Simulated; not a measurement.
# As2Fe2Li2, PBE: a self-consistent calculation at fixed positions

Program: an electronic-structure code (development build), plane waves with its own PAW datasets. The cell is strained, with displaced atoms. It was generated, and needn't be a real material.

## Input

Lengths are in Å, energies in eV and positions fractional. Keys for the starting density, mixing and convergence are left out.

```yaml
crystal:
  lattice:
    - [3.604283, 0.018926, 0.070237]
    - [0.018926, 3.67073, 0.009613]
    - [0.117722, 0.016113, 6.295184]
  atoms:
    - { symbol: As, position: [0.234754, 0.25243, 0.233356] }
    - { symbol: As, position: [0.750241, 0.76176, 0.763601] }
    - { symbol: Fe, position: [0.759711, 0.263768, 0.999295] }
    - { symbol: Fe, position: [0.254316, 0.738293, 0.995115] }
    - { symbol: Li, position: [0.249304, 0.251126, 0.650395] }
    - { symbol: Li, position: [0.748907, 0.760497, 0.347226] }
kpoints:
  mp_grid: { grid: [5, 5, 3], shift: [0.5, 0.0, 0.0] }
magnetization:
  spin_polarized: false
scf:
  occupations: { method: fermi_dirac }
  lower_state_search: "off"
hamiltonian:
  pseudopotentials: { kind: paw }
  xc: pbe
basis:
  ecutwfc: 420
```

## Result

- Free energy: -19085.0741 eV per cell, -3180.8457 eV per atom (its zero depends on the PAW datasets)
- Energy extrapolated to zero smearing: -19084.9998 eV per cell
- Valence electrons: 68
- k-points at the start of the run: 38
- Spin: not polarised

Electrons near each atom are the smooth valence density's integral over a sphere (radii in Å: As 1.40, Fe 1.40, Li 1.40). The spheres may overlap, only waves up to 11 Å⁻¹ are summed, and the values aren't ionic charges.

| Atom | Electrons |
|---|---|
| As 1 | 14.49 |
| As 2 | 14.51 |
| Fe 3 | 16.22 |
| Fe 4 | 16.24 |
| Li 5 | 2.89 |
| Li 6 | 2.89 |

Long-wave Fourier components of the smooth valence density, as its integral over the cell times exp(-iG·r), in electrons:

| h k l | d, Å | Re | Im |
|---|---|---|---|
| 0 0 1 | 6.292 | 29.0 | 0.52 |
| 0 1 0 | 3.671 | -1.24 | -0.02 |
| 1 0 0 | 3.602 | 1.53 | 0.03 |
| 1 0 1 | 3.179 | -16.8 | -1.15 |
| 0 1 1 | 3.177 | -19.9 | 0.61 |
| 0 1 -1 | 3.164 | 16.0 | -0.94 |
| 0 0 2 | 3.146 | 1.84 | 0.42 |
| 1 0 -1 | 3.076 | 17.4 | 0.77 |
| 1 1 0 | 2.584 | -0.77 | -0.99 |
| 1 -1 0 | 2.558 | 0.66 | 2.58 |
| 1 1 1 | 2.417 | 18.8 | -0.74 |
| 1 0 2 | 2.416 | -6.20 | -0.35 |
| 0 1 2 | 2.394 | -8.86 | 0.10 |
| 1 -1 1 | 2.389 | -19.5 | 0.51 |

This state isn't known to be the ground state.
